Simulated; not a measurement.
# Mg4Sn4Sr4, a composed functional: a self-consistent calculation at fixed positions

Program: an electronic-structure code (development build), plane waves with its own PAW datasets. The cell matches entry 1523525 of the Crystallography Open Database, at 0.997 times its volume per atom.

## Input

Lengths are in Å, energies in eV and positions fractional. Keys for the starting density, mixing and convergence are left out.

```yaml
crystal:
  lattice:
    - [8.170982, 0.0, 0.0]
    - [0.0, 4.914576, 0.0]
    - [0.0, 0.0, 8.740353]
  atoms:
    - { symbol: Mg, position: [0.644, 0.25, 0.066] }
    - { symbol: Mg, position: [0.856, 0.75, 0.566] }
    - { symbol: Mg, position: [0.144, 0.25, 0.434] }
    - { symbol: Mg, position: [0.356, 0.75, 0.934] }
    - { symbol: Sn, position: [0.278, 0.25, 0.108] }
    - { symbol: Sn, position: [0.222, 0.75, 0.608] }
    - { symbol: Sn, position: [0.778, 0.25, 0.392] }
    - { symbol: Sn, position: [0.722, 0.75, 0.892] }
    - { symbol: Sr, position: [0.511, 0.25, 0.688] }
    - { symbol: Sr, position: [0.989, 0.75, 0.188] }
    - { symbol: Sr, position: [0.011, 0.25, 0.812] }
    - { symbol: Sr, position: [0.489, 0.75, 0.312] }
kpoints:
  mp_grid: { grid: [3, 4, 2], shift: [0.0, 0.5, 0.5] }
magnetization:
  spin_polarized: false
scf:
  occupations: { method: methfessel_paxton, width: 0.1688 }
  lower_state_search: "off"
hamiltonian:
  pseudopotentials: { kind: paw }
  xc: { exchange: { slater: 0.87, rpw86: 0.13 }, correlation: pbesol }
basis:
  ecutwfc: 420
```

## Result

- Free energy: -44782.5017 eV per cell, -3731.8751 eV per atom (its zero depends on the PAW datasets)
- Energy extrapolated to zero smearing: -44782.5038 eV per cell
- Valence electrons: 136
- k-points at the start of the run: 4
- Spin: not polarised

Electrons near each atom are the smooth valence density's integral over a sphere (radii in Å: Mg 1.40, Sn 1.40, Sr 1.40). The spheres may overlap, only waves up to 11 Å⁻¹ are summed, and the values aren't ionic charges.

| Atom | Electrons |
|---|---|
| Mg 1 | 8.89 |
| Mg 2 | 8.89 |
| Mg 3 | 8.89 |
| Mg 4 | 8.89 |
| Sn 5 | 12.34 |
| Sn 6 | 12.34 |
| Sn 7 | 12.34 |
| Sn 8 | 12.34 |
| Sr 9 | 8.02 |
| Sr 10 | 8.02 |
| Sr 11 | 8.02 |
| Sr 12 | 8.02 |

Long-wave Fourier components of the smooth valence density, as its integral over the cell times exp(-iG·r), in electrons:

| h k l | d, Å | Re | Im |
|---|---|---|---|
| 1 0 1 | 5.969 | -14.8 | 0.00 |
| 1 0 -1 | 5.969 | -14.8 | 0.00 |
| 0 0 2 | 4.370 | 12.5 | 0.00 |
| 0 1 1 | 4.284 | -15.8 | 0.00 |
| 0 1 -1 | 4.284 | 15.8 | 0.00 |
| 2 0 0 | 4.085 | -21.5 | 0.00 |
| 1 0 2 | 3.854 | -18.9 | 0.00 |
| 1 0 -2 | 3.854 | 18.9 | 0.00 |
| 1 1 1 | 3.794 | -8.28 | 0.00 |
| 1 1 -1 | 3.794 | -8.28 | 0.00 |
| 1 -1 1 | 3.794 | 8.28 | 0.00 |
| 1 -1 -1 | 3.794 | 8.28 | 0.00 |
| 2 0 1 | 3.701 | -0.73 | 0.00 |
| 2 0 -1 | 3.701 | 0.73 | 0.00 |

This state isn't known to be the ground state.
